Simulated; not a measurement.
# Ti6Ta2, PBEsol +U: a self-consistent calculation at fixed positions

Program: an electronic-structure code (development build), plane waves with its own PAW datasets. The cell is a known structure type with other elements put in, at an estimated volume. It was generated, and needn't be a real material.

## Input

Lengths are in Å, energies in eV and positions fractional. Keys for the starting density, mixing and convergence are left out.

```yaml
crystal:
  lattice:
    - [5.431395, 0.0, 0.0]
    - [0.0, 4.472221, 0.0]
    - [0.0, 0.0, 4.780177]
  atoms:
    - { symbol: Ti, position: [0.0, 0.5, 0.345] }
    - { symbol: Ti, position: [0.5, 0.0, 0.655] }
    - { symbol: Ti, position: [0.25, 0.0, 0.155] }
    - { symbol: Ti, position: [0.75, 0.0, 0.155] }
    - { symbol: Ti, position: [0.75, 0.5, 0.845] }
    - { symbol: Ti, position: [0.25, 0.5, 0.845] }
    - { symbol: Ta, position: [0.0, 0.0, 0.655] }
    - { symbol: Ta, position: [0.5, 0.5, 0.345] }
kpoints:
  mp_grid: { grid: [4, 4, 4], shift: [0.0, 0.5, 0.0] }
magnetization:
  spin_polarized: false
scf:
  occupations: { method: cold, width: 0.0403 }
  lower_state_search: "off"
hamiltonian:
  pseudopotentials: { kind: paw }
  xc: pbesol
  hubbard: { projectors: atomic, sites: [{ species: Ti, l: d, u_eff: 6.31 }] }
basis:
  ecutwfc: 420
```

## Result

- Free energy: -34408.6643 eV per cell, -4301.0830 eV per atom (its zero depends on the PAW datasets)
- Energy extrapolated to zero smearing: -34408.6655 eV per cell
- Valence electrons: 98
- k-points at the start of the run: 18
- Spin: not polarised

Electrons near each atom are the smooth valence density's integral over a sphere (radii in Å: Ti 1.40, Ta 1.40). The spheres may overlap, only waves up to 11 Å⁻¹ are summed, and the values aren't ionic charges.

| Atom | Electrons |
|---|---|
| Ti 1 | 11.45 |
| Ti 2 | 11.45 |
| Ti 3 | 11.41 |
| Ti 4 | 11.41 |
| Ti 5 | 11.41 |
| Ti 6 | 11.41 |
| Ta 7 | 11.73 |
| Ta 8 | 11.73 |

Eigenvalues of the Hubbard occupation matrices (for one spin):

- Ti 1 3d: 0.28 0.32 0.33 0.55 0.68
- Ti 2 3d: 0.28 0.32 0.33 0.55 0.68
- Ti 3 3d: 0.26 0.31 0.35 0.49 0.71
- Ti 4 3d: 0.26 0.31 0.35 0.49 0.71
- Ti 5 3d: 0.26 0.31 0.35 0.49 0.71
- Ti 6 3d: 0.26 0.31 0.35 0.49 0.71

Long-wave Fourier components of the smooth valence density, as its integral over the cell times exp(-iG·r), in electrons:

| h k l | d, Å | Re | Im |
|---|---|---|---|
| 0 0 1 | 4.780 | -0.20 | 0.00 |
| 1 0 1 | 3.588 | 0.00 | -0.54 |
| 1 0 -1 | 3.588 | 0.00 | 0.54 |
| 1 1 0 | 3.453 | -0.82 | 0.00 |
| 1 -1 0 | 3.453 | -0.82 | 0.00 |
| 0 1 1 | 3.266 | 0.00 | -0.77 |
| 0 1 -1 | 3.266 | 0.00 | 0.77 |
| 1 1 1 | 2.799 | 0.93 | 0.00 |
| 1 1 -1 | 2.799 | 0.93 | 0.00 |
| 1 -1 1 | 2.799 | 0.93 | 0.00 |
| 1 -1 -1 | 2.799 | 0.93 | 0.00 |
| 2 0 0 | 2.716 | -1.90 | 0.00 |
| 0 0 2 | 2.390 | -16.7 | 0.00 |
| 2 0 1 | 2.361 | -25.1 | 0.00 |

This state isn't known to be the ground state.
